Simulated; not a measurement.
# MgB2, a composed functional: a self-consistent calculation at fixed positions

Program: an electronic-structure code (development build), plane waves with its own PAW datasets. The cell is strained, with displaced atoms. It was generated, and needn't be a real material.

## Input

Lengths are in Å, energies in eV and positions fractional. Keys for the starting density, mixing and convergence are left out.

```yaml
crystal:
  lattice:
    - [3.165306, -0.087829, 0.001231]
    - [-1.658715, 2.811782, 0.036692]
    - [0.001406, 0.049195, 3.490406]
  atoms:
    - { symbol: Mg, position: [0.972739, 0.013536, 0.992277] }
    - { symbol: B, position: [0.334581, 0.665362, 0.4937] }
    - { symbol: B, position: [0.664834, 0.34545, 0.500526] }
kpoints:
  mp_grid: { grid: [4, 4, 3], shift: [0, 0, 0] }
magnetization:
  spin_polarized: false
scf:
  occupations: { method: fermi_dirac }
hamiltonian:
  pseudopotentials: { kind: paw }
  xc:
    exchange: pbe
    correlation: pbe
    exx: [{ coeff: 0.254, omega: 0.615 }, { coeff: 0.112 }]
basis:
  ecutwfc: 420
```

## Result

The hybrid ran on the mesh above. Its free energy and density were then corrected to a 7×6×5 mesh, by adding the change that a PBE run showed between the two meshes.

- Free energy: -2236.2831 eV per cell, -745.4277 eV per atom (its zero depends on the PAW datasets)
- Valence electrons: 16
- k-points at the start of the run: 26
- Spin: not polarised

Electrons near each atom are the smooth valence density's integral over a sphere (radii in Å: Mg 1.40, B 1.15). The spheres may overlap, only waves up to 11 Å⁻¹ are summed, and the values aren't ionic charges.

| Atom | Electrons |
|---|---|
| Mg 1 | 9.24 |
| B 2 | 3.05 |
| B 3 | 3.03 |

Long-wave Fourier components of the smooth valence density, as its integral over the cell times exp(-iG·r), in electrons:

| h k l | d, Å | Re | Im |
|---|---|---|---|
| 0 0 1 | 3.489 | 4.05 | 0.31 |
| 1 -1 0 | 2.812 | 5.52 | 1.73 |
| 0 1 0 | 2.764 | 5.48 | -0.54 |
| 1 0 0 | 2.681 | 5.48 | 1.15 |
| 1 -1 -1 | 2.203 | 6.57 | 1.27 |
| 0 1 1 | 2.196 | 6.86 | -0.24 |
| 1 -1 1 | 2.176 | 6.40 | 1.85 |
| 1 0 1 | 2.142 | 6.46 | 1.32 |
| 0 1 -1 | 2.138 | 6.59 | -0.83 |
| 1 0 -1 | 2.111 | 6.51 | 0.72 |
| 0 0 2 | 1.745 | 5.75 | 0.52 |
| 1 -2 0 | 1.632 | 4.80 | 1.67 |
| 2 -1 0 | 1.581 | 4.40 | 2.00 |
| 1 1 0 | 1.555 | 4.77 | 0.41 |

This state isn't known to be the ground state.
